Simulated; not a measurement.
# BCl3, r2SCAN0: a self-consistent calculation at fixed positions

Program: an electronic-structure code (development build), plane waves with its own PAW datasets. The system is an isolated atom, molecule or cluster in a periodic box.

## Input

Lengths are in Å, energies in eV and positions fractional. Keys for the starting density, mixing and convergence are left out.

```yaml
crystal:
  lattice:
    - [15.099617, 0.0, 0.0]
    - [0.0, 15.099617, 0.0]
    - [0.0, 0.0, 15.099617]
  atoms:
    - { symbol: B, position: [0.5, 0.5, 0.5] }
    - { symbol: Cl, position: [0.615948292, 0.5, 0.5] }
    - { symbol: Cl, position: [0.442025854, 0.600414167, 0.5] }
    - { symbol: Cl, position: [0.442025854, 0.399585833, 0.5] }
kpoints:
  mp_grid: { grid: [1, 1, 1], shift: [0, 0, 0] }
magnetization:
  spin_polarized: false
scf:
  occupations: { method: fermi_dirac }
hamiltonian:
  pseudopotentials: { kind: paw }
  xc: r2scan0
basis:
  ecutwfc: 500
```

## Result

- Free energy: -3410.8792 eV per cell, -852.7198 eV per atom (its zero depends on the PAW datasets)
- Valence electrons: 24
- k-points at the start of the run: 1
- Spin: not polarised

Electrons near each atom are the smooth valence density's integral over a sphere (radii in Å: B 1.15, Cl 1.28). The spheres may overlap, only waves up to 11 Å⁻¹ are summed, and the values aren't ionic charges.

| Atom | Electrons |
|---|---|
| B 1 | 3.43 |
| Cl 2 | 6.36 |
| Cl 3 | 6.36 |
| Cl 4 | 6.36 |

Long-wave Fourier components of the smooth valence density, as its integral over the cell times exp(-iG·r), in electrons:

| h k l | d, Å | Re | Im |
|---|---|---|---|
| 0 0 1 | 15.100 | -23.3 | 0.00 |
| 0 1 0 | 15.100 | -20.7 | 0.00 |
| 1 0 0 | 15.100 | -20.7 | -0.31 |
| 0 1 1 | 10.677 | 20.1 | 0.00 |
| 0 1 -1 | 10.677 | 20.1 | 0.00 |
| 1 0 1 | 10.677 | 20.1 | 0.30 |
| 1 0 -1 | 10.677 | 20.1 | 0.30 |
| 1 1 0 | 10.677 | 17.7 | -0.58 |
| 1 -1 0 | 10.677 | 17.7 | -0.58 |
| 1 1 1 | 8.718 | -17.1 | 0.56 |
| 1 1 -1 | 8.718 | -17.1 | 0.56 |
| 1 -1 1 | 8.718 | -17.1 | 0.56 |
| 1 -1 -1 | 8.718 | -17.1 | 0.56 |
| 0 0 2 | 7.550 | 21.3 | 0.00 |

This state isn't known to be the ground state.
